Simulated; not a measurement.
# In3La, r2SCAN: a self-consistent calculation at fixed positions

Program: an electronic-structure code (development build), plane waves with its own PAW datasets. The cell is a known structure type with other elements put in, at an estimated volume. It was generated, and needn't be a real material.

## Input

Lengths are in Å, energies in eV and positions fractional. Keys for the starting density, mixing and convergence are left out.

```yaml
crystal:
  lattice:
    - [4.716031, 0.0, 0.0]
    - [0.0, 4.716031, 0.0]
    - [0.0, 0.0, 4.716031]
  atoms:
    - { symbol: In, position: [0.0, 0.5, 0.5] }
    - { symbol: In, position: [0.5, 0.0, 0.5] }
    - { symbol: In, position: [0.5, 0.5, 0.0] }
    - { symbol: La, position: [0.0, 0.0, 0.0] }
kpoints:
  mp_grid: { grid: [4, 4, 4], shift: [0.0, 0.0, 0.0] }
magnetization:
  spin_polarized: false
scf:
  occupations: { method: fermi_dirac, width: 0.019 }
  lower_state_search: "off"
hamiltonian:
  pseudopotentials: { kind: paw }
  xc: r2scan
basis:
  ecutwfc: 500
```

## Result

- Free energy: -23102.4984 eV per cell, -5775.6246 eV per atom (its zero depends on the PAW datasets)
- Energy extrapolated to zero smearing: -23102.4955 eV per cell
- Valence electrons: 50
- k-points at the start of the run: 10
- Spin: not polarised

Electrons near each atom are the smooth valence density's integral over a sphere (radii in Å: In 1.40, La 1.40). The spheres may overlap, only waves up to 11 Å⁻¹ are summed, and the values aren't ionic charges.

| Atom | Electrons |
|---|---|
| In 1 | 11.47 |
| In 2 | 11.47 |
| In 3 | 11.47 |
| La 4 | 8.26 |

Long-wave Fourier components of the smooth valence density, as its integral over the cell times exp(-iG·r), in electrons:

| h k l | d, Å | Re | Im |
|---|---|---|---|
| 0 0 1 | 4.716 | -3.16 | 0.00 |
| 0 1 0 | 4.716 | -3.16 | 0.00 |
| 1 0 0 | 4.716 | -3.16 | 0.00 |
| 0 1 1 | 3.335 | -3.64 | 0.00 |
| 0 1 -1 | 3.335 | -3.64 | 0.00 |
| 1 0 1 | 3.335 | -3.64 | 0.00 |
| 1 0 -1 | 3.335 | -3.64 | 0.00 |
| 1 1 0 | 3.335 | -3.64 | 0.00 |
| 1 -1 0 | 3.335 | -3.64 | 0.00 |
| 1 1 1 | 2.723 | 23.9 | 0.00 |
| 1 1 -1 | 2.723 | 23.9 | 0.00 |
| 1 -1 1 | 2.723 | 23.9 | 0.00 |
| 1 -1 -1 | 2.723 | 23.9 | 0.00 |
| 0 0 2 | 2.358 | 20.0 | 0.00 |

This state isn't known to be the ground state.
